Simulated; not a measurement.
# H2S4, PBE: a self-consistent calculation at fixed positions

Program: an electronic-structure code (development build), plane waves with its own PAW datasets. The cell is a known structure type with other elements put in, then strained and with its atoms displaced. It was generated, and needn't be a real material.

## Input

Lengths are in Å, energies in eV and positions fractional. Keys for the starting density, mixing and convergence are left out.

```yaml
crystal:
  lattice:
    - [1.538187, 2.532376, 0.002867]
    - [-1.411767, 2.459388, -0.069504]
    - [0.284478, -0.151231, 11.500817]
  atoms:
    - { symbol: H, position: [0.347204, 0.269684, 0.252538] }
    - { symbol: H, position: [0.675927, 0.647322, 0.763344] }
    - { symbol: S, position: [0.301169, 0.356182, 0.624694] }
    - { symbol: S, position: [0.690648, 0.629517, 0.113608] }
    - { symbol: S, position: [0.390902, 0.297567, 0.883285] }
    - { symbol: S, position: [0.706784, 0.583922, 0.36132] }
kpoints:
  mp_grid: { grid: [7, 7, 2], shift: [0.0, 0.5, 0.5] }
magnetization:
  spin_polarized: false
scf:
  occupations: { method: fermi_dirac, width: 0.017 }
  lower_state_search: "off"
hamiltonian:
  pseudopotentials: { kind: paw }
  xc: pbe
basis:
  ecutwfc: 420
```

## Result

- Free energy: -3632.7366 eV per cell, -605.4561 eV per atom (its zero depends on the PAW datasets)
- Energy extrapolated to zero smearing: -3632.7341 eV per cell
- Valence electrons: 26
- k-points at the start of the run: 49
- Spin: not polarised

Electrons near each atom are the smooth valence density's integral over a sphere (radii in Å: H 0.66, S 1.32). The spheres may overlap, only waves up to 11 Å⁻¹ are summed, and the values aren't ionic charges.

| Atom | Electrons |
|---|---|
| H 1 | 0.46 |
| H 2 | 0.45 |
| S 3 | 4.88 |
| S 4 | 4.90 |
| S 5 | 4.92 |
| S 6 | 4.94 |

Long-wave Fourier components of the smooth valence density, as its integral over the cell times exp(-iG·r), in electrons:

| h k l | d, Å | Re | Im |
|---|---|---|---|
| 0 0 1 | 11.487 | 0.89 | -0.25 |
| 0 0 2 | 5.744 | -1.27 | 0.11 |
| 0 0 3 | 3.829 | 1.39 | 0.63 |
| 0 0 4 | 2.872 | -7.87 | -1.21 |
| 1 0 0 | 2.594 | -3.65 | 0.60 |
| 1 0 1 | 2.546 | 2.72 | 0.10 |
| 1 0 -1 | 2.514 | -4.20 | 1.00 |
| 1 1 0 | 2.493 | -3.22 | -0.26 |
| 0 1 0 | 2.480 | -4.39 | -0.95 |
| 0 1 -1 | 2.453 | -2.13 | -0.40 |
| 1 1 -1 | 2.451 | 3.35 | 0.17 |
| 1 1 1 | 2.422 | -3.40 | -0.12 |
| 0 1 1 | 2.397 | 2.74 | 0.67 |
| 1 0 2 | 2.391 | -0.30 | -0.75 |

This state isn't known to be the ground state.
